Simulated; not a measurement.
# SbLa, a composed functional: a self-consistent calculation at fixed positions

Program: an electronic-structure code (development build), plane waves with its own PAW datasets. The cell is a known structure type with other elements put in, then strained and with its atoms displaced. It was generated, and needn't be a real material.

## Input

Lengths are in Å, energies in eV and positions fractional. Keys for the starting density, mixing and convergence are left out.

```yaml
crystal:
  lattice:
    - [-0.097774, 3.140563, 3.270141]
    - [3.086549, -0.06312, 3.235487]
    - [3.103137, 3.122497, -0.079708]
  atoms:
    - { symbol: Sb, position: [0.990039, 0.00102, 0.007225] }
    - { symbol: La, position: [0.515273, 0.470568, 0.517194] }
kpoints:
  mp_grid: { grid: [5, 5, 5], shift: [0.0, 0.5, 0.0] }
magnetization:
  spin_polarized: false
scf:
  occupations: { method: methfessel_paxton, width: 0.1137 }
  lower_state_search: "off"
hamiltonian:
  pseudopotentials: { kind: paw }
  xc: { exchange: r2scan, correlation: pbe }
basis:
  ecutwfc: 500
```

## Result

- Free energy: -12765.7453 eV per cell, -6382.8726 eV per atom (its zero depends on the PAW datasets)
- Energy extrapolated to zero smearing: -12765.7453 eV per cell
- Valence electrons: 26
- k-points at the start of the run: 63
- Spin: not polarised

Electrons near each atom are the smooth valence density's integral over a sphere (radii in Å: Sb 1.40, La 1.40). The spheres may overlap, only waves up to 11 Å⁻¹ are summed, and the values aren't ionic charges.

| Atom | Electrons |
|---|---|
| Sb 1 | 13.35 |
| La 2 | 8.17 |

Long-wave Fourier components of the smooth valence density, as its integral over the cell times exp(-iG·r), in electrons:

| h k l | d, Å | Re | Im |
|---|---|---|---|
| 1 0 0 | 3.751 | 5.14 | 1.19 |
| 0 0 1 | 3.719 | 5.15 | 0.11 |
| 0 1 0 | 3.698 | 5.22 | -1.07 |
| 1 1 1 | 3.600 | 5.10 | 0.21 |
| 1 1 0 | 3.291 | 14.2 | 0.95 |
| 1 0 1 | 3.162 | 13.5 | -0.68 |
| 0 1 1 | 3.142 | 13.5 | -0.17 |
| 1 0 -1 | 2.314 | 9.09 | 0.77 |
| 0 1 -1 | 2.297 | 8.94 | 0.91 |
| 2 1 1 | 2.264 | 8.80 | 0.24 |
| 1 -1 0 | 2.258 | 8.68 | -0.14 |
| 1 2 1 | 2.233 | 8.63 | 0.37 |
| 1 1 2 | 2.200 | 8.40 | -0.48 |
| 1 1 -1 | 1.992 | 4.30 | 0.30 |

This state isn't known to be the ground state.
